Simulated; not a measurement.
# Cd4Sb6I2, a composed functional: a self-consistent calculation at fixed positions

Program: an electronic-structure code (development build), plane waves with its own PAW datasets. The cell is a known structure type with other elements put in, at an estimated volume. It was generated, and needn't be a real material.

## Input

Lengths are in Å, energies in eV and positions fractional. Keys for the starting density, mixing and convergence are left out.

```yaml
crystal:
  lattice:
    - [4.398024, 4.980123, 0.0]
    - [4.398024, -4.980123, 0.0]
    - [1.365121, 0.0, -7.903243]
  atoms:
    - { symbol: Cd, position: [0.141, 0.859, 0.0] }
    - { symbol: Cd, position: [0.859, 0.141, 0.5] }
    - { symbol: Cd, position: [0.645, 0.355, 0.931] }
    - { symbol: Cd, position: [0.355, 0.645, 0.431] }
    - { symbol: Sb, position: [0.19, 0.104, 0.676] }
    - { symbol: Sb, position: [0.104, 0.19, 0.176] }
    - { symbol: Sb, position: [0.032, 0.452, 0.96] }
    - { symbol: Sb, position: [0.452, 0.032, 0.46] }
    - { symbol: Sb, position: [0.432, 0.344, 0.239] }
    - { symbol: Sb, position: [0.344, 0.432, 0.739] }
    - { symbol: I, position: [0.614, 0.866, 0.94] }
    - { symbol: I, position: [0.866, 0.614, 0.44] }
kpoints:
  mp_grid: { grid: [3, 3, 3], shift: [0.5, 0.5, 0.0] }
magnetization:
  spin_polarized: false
scf:
  occupations: { method: methfessel_paxton, width: 0.0261 }
  lower_state_search: "off"
hamiltonian:
  pseudopotentials: { kind: paw }
  xc: { exchange: { pbe: 0.77, slater: 0.23 }, correlation: pbesol }
basis:
  ecutwfc: 420
```

## Result

- Free energy: -86501.6850 eV per cell, -7208.4737 eV per atom (its zero depends on the PAW datasets)
- Energy extrapolated to zero smearing: -86501.6850 eV per cell
- Valence electrons: 204
- k-points at the start of the run: 10
- Spin: not polarised

Electrons near each atom are the smooth valence density's integral over a sphere (radii in Å: Cd 1.40, Sb 1.40, I 1.40). The spheres may overlap, only waves up to 11 Å⁻¹ are summed, and the values aren't ionic charges.

| Atom | Electrons |
|---|---|
| Cd 1 | 18.74 |
| Cd 2 | 18.74 |
| Cd 3 | 18.85 |
| Cd 4 | 18.85 |
| Sb 5 | 13.55 |
| Sb 6 | 13.55 |
| Sb 7 | 13.48 |
| Sb 8 | 13.48 |
| Sb 9 | 13.49 |
| Sb 10 | 13.49 |
| I 11 | 15.07 |
| I 12 | 15.07 |

Long-wave Fourier components of the smooth valence density, as its integral over the cell times exp(-iG·r), in electrons:

| h k l | d, Å | Re | Im |
|---|---|---|---|
| 0 1 0 | 6.538 | -4.25 | -21.9 |
| 1 0 0 | 6.538 | -4.25 | -21.9 |
| 0 1 1 | 5.389 | -3.83 | 1.72 |
| 1 0 1 | 5.389 | 3.83 | -1.72 |
| 1 -1 0 | 4.980 | 4.51 | 0.00 |
| 0 1 -1 | 4.747 | -8.78 | -1.84 |
| 1 0 -1 | 4.747 | 8.78 | 1.84 |
| 1 1 0 | 4.334 | 14.1 | -5.01 |
| 1 -1 1 | 4.213 | -0.43 | -21.2 |
| 1 -1 -1 | 4.213 | 0.43 | -21.2 |
| 0 0 2 | 3.952 | 54.0 | 30.8 |
| 0 1 2 | 3.592 | -8.76 | 7.36 |
| 1 0 2 | 3.592 | -8.76 | 7.36 |
| 0 2 0 | 3.269 | 2.39 | 1.97 |

This state isn't known to be the ground state.
